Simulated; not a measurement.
# Ge2Pt2La, a composed functional: a self-consistent calculation at fixed positions

Program: an electronic-structure code (development build), plane waves with its own PAW datasets. The cell is a known structure type with other elements put in, at an estimated volume. It was generated, and needn't be a real material.

## Input

Lengths are in Å, energies in eV and positions fractional. Keys for the starting density, mixing and convergence are left out.

```yaml
crystal:
  lattice:
    - [0.0, 4.418322, 0.0]
    - [4.418322, 0.0, 0.0]
    - [2.209161, 2.209161, -5.064514]
  atoms:
    - { symbol: Ge, position: [0.375, 0.375, 0.25] }
    - { symbol: Ge, position: [0.625, 0.625, 0.75] }
    - { symbol: Pt, position: [0.75, 0.25, 0.5] }
    - { symbol: Pt, position: [0.25, 0.75, 0.5] }
    - { symbol: La, position: [0.0, 0.0, 0.0] }
kpoints:
  mp_grid: { grid: [5, 5, 4], shift: [0.5, 0.5, 0.0] }
magnetization:
  spin_polarized: false
scf:
  occupations: { method: gaussian, width: 0.0352 }
  lower_state_search: "off"
hamiltonian:
  pseudopotentials: { kind: paw }
  xc: { exchange: { slater: 0.55, b88: 0.45 }, correlation: pbe }
basis:
  ecutwfc: 420
```

## Result

- Free energy: -39283.2906 eV per cell, -7856.6581 eV per atom (its zero depends on the PAW datasets)
- Energy extrapolated to zero smearing: -39283.2899 eV per cell
- Valence electrons: 75
- k-points at the start of the run: 33
- Spin: not polarised

Electrons near each atom are the smooth valence density's integral over a sphere (radii in Å: Ge 1.40, Pt 1.40, La 1.40). The spheres may overlap, only waves up to 11 Å⁻¹ are summed, and the values aren't ionic charges.

| Atom | Electrons |
|---|---|
| Ge 1 | 13.19 |
| Ge 2 | 13.19 |
| Pt 3 | 17.05 |
| Pt 4 | 17.05 |
| La 5 | 8.15 |

Long-wave Fourier components of the smooth valence density, as its integral over the cell times exp(-iG·r), in electrons:

| h k l | d, Å | Re | Im |
|---|---|---|---|
| 0 0 1 | 5.064 | -22.5 | 0.00 |
| 0 1 0 | 4.050 | -9.76 | 0.00 |
| 0 1 1 | 4.050 | -9.76 | 0.00 |
| 1 0 0 | 4.050 | -9.76 | 0.00 |
| 1 0 1 | 4.050 | -9.76 | 0.00 |
| 1 1 1 | 3.124 | 1.38 | 0.00 |
| 1 -1 0 | 3.124 | 1.38 | 0.00 |
| 0 1 2 | 2.683 | 15.9 | 0.00 |
| 0 1 -1 | 2.683 | 15.9 | 0.00 |
| 1 0 2 | 2.683 | 15.9 | 0.00 |
| 1 0 -1 | 2.683 | 15.9 | 0.00 |
| 1 1 0 | 2.659 | 22.3 | 0.00 |
| 1 1 2 | 2.659 | 22.2 | 0.00 |
| 1 -1 1 | 2.659 | 22.2 | 0.00 |

This state isn't known to be the ground state.
